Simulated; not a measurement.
# B2ErCo2, PBE: a self-consistent calculation at fixed positions

Program: an electronic-structure code (development build), plane waves with its own PAW datasets. The cell is strained, with displaced atoms. It was generated, and needn't be a real material.

## Input

Lengths are in Å, energies in eV and positions fractional. Keys for the starting density, mixing and convergence are left out.

```yaml
crystal:
  lattice:
    - [-0.049385, 3.674338, 0.1975]
    - [3.599869, -0.049385, 0.102923]
    - [1.642255, 1.557286, -4.400814]
  atoms:
    - { symbol: B, position: [0.395062, 0.421949, 0.268939] }
    - { symbol: B, position: [0.614424, 0.535746, 0.799167] }
    - { symbol: Er, position: [0.00926, 0.0331, 0.96498] }
    - { symbol: Co, position: [0.729907, 0.229499, 0.545465] }
    - { symbol: Co, position: [0.265076, 0.718148, 0.472775] }
kpoints:
  mp_grid: { grid: [5, 5, 4], shift: [0.5, 0.5, 0.5] }
magnetization:
  spin_polarized: true
scf:
  occupations: { method: fermi_dirac }
hamiltonian:
  pseudopotentials: { kind: paw }
  xc: pbe
basis:
  ecutwfc: 420
```

## Result

- Free energy: -22651.3849 eV per cell, -4530.2770 eV per atom (its zero depends on the PAW datasets)
- Energy extrapolated to zero smearing: -22651.3004 eV per cell
- Valence electrons: 62
- k-points at the start of the run: 50
- Spin: collinear
- Total spin moment of the cell: about 2.8 μB

Electrons near each atom are the smooth valence density's integral over a sphere (radii in Å: B 1.15, Er 1.40, Co 1.39). The spheres may overlap, only waves up to 11 Å⁻¹ are summed, and the values aren't ionic charges. The spin moments are the program's own, from other spheres that don't overlap.

| Atom | Electrons | Spin moment, μB |
|---|---|---|
| B 1 | 3.24 | 0.00 |
| B 2 | 2.91 | 0.00 |
| Er 3 | 20.15 | 2.67 |
| Co 4 | 17.27 | 0.06 |
| Co 5 | 17.33 | 0.04 |

Long-wave Fourier components of the smooth valence density, as its integral over the cell times exp(-iG·r), in electrons:

| h k l | d, Å | Re | Im |
|---|---|---|---|
| 0 0 1 | 4.525 | -10.9 | 5.48 |
| 1 0 0 | 3.528 | 10.2 | -0.88 |
| 0 1 0 | 3.411 | 11.3 | -3.81 |
| 0 1 1 | 3.273 | 20.9 | 1.03 |
| 1 0 1 | 3.267 | 9.79 | 3.15 |
| 1 -1 0 | 2.605 | -7.92 | 5.05 |
| 1 1 1 | 2.523 | -7.87 | -3.59 |
| 1 0 -1 | 2.465 | 20.6 | -2.67 |
| 0 1 -1 | 2.382 | 7.32 | -5.80 |
| 1 1 0 | 2.324 | 33.3 | 0.86 |
| 1 -1 -1 | 2.293 | 30.9 | -2.66 |
| 0 0 2 | 2.262 | 27.8 | 3.41 |
| 0 1 2 | 2.245 | 2.38 | 1.74 |
| 1 -1 1 | 2.224 | 31.4 | -0.43 |

This state isn't known to be the ground state. An open f shell has many self-consistent states, and a run often ends in a higher one.
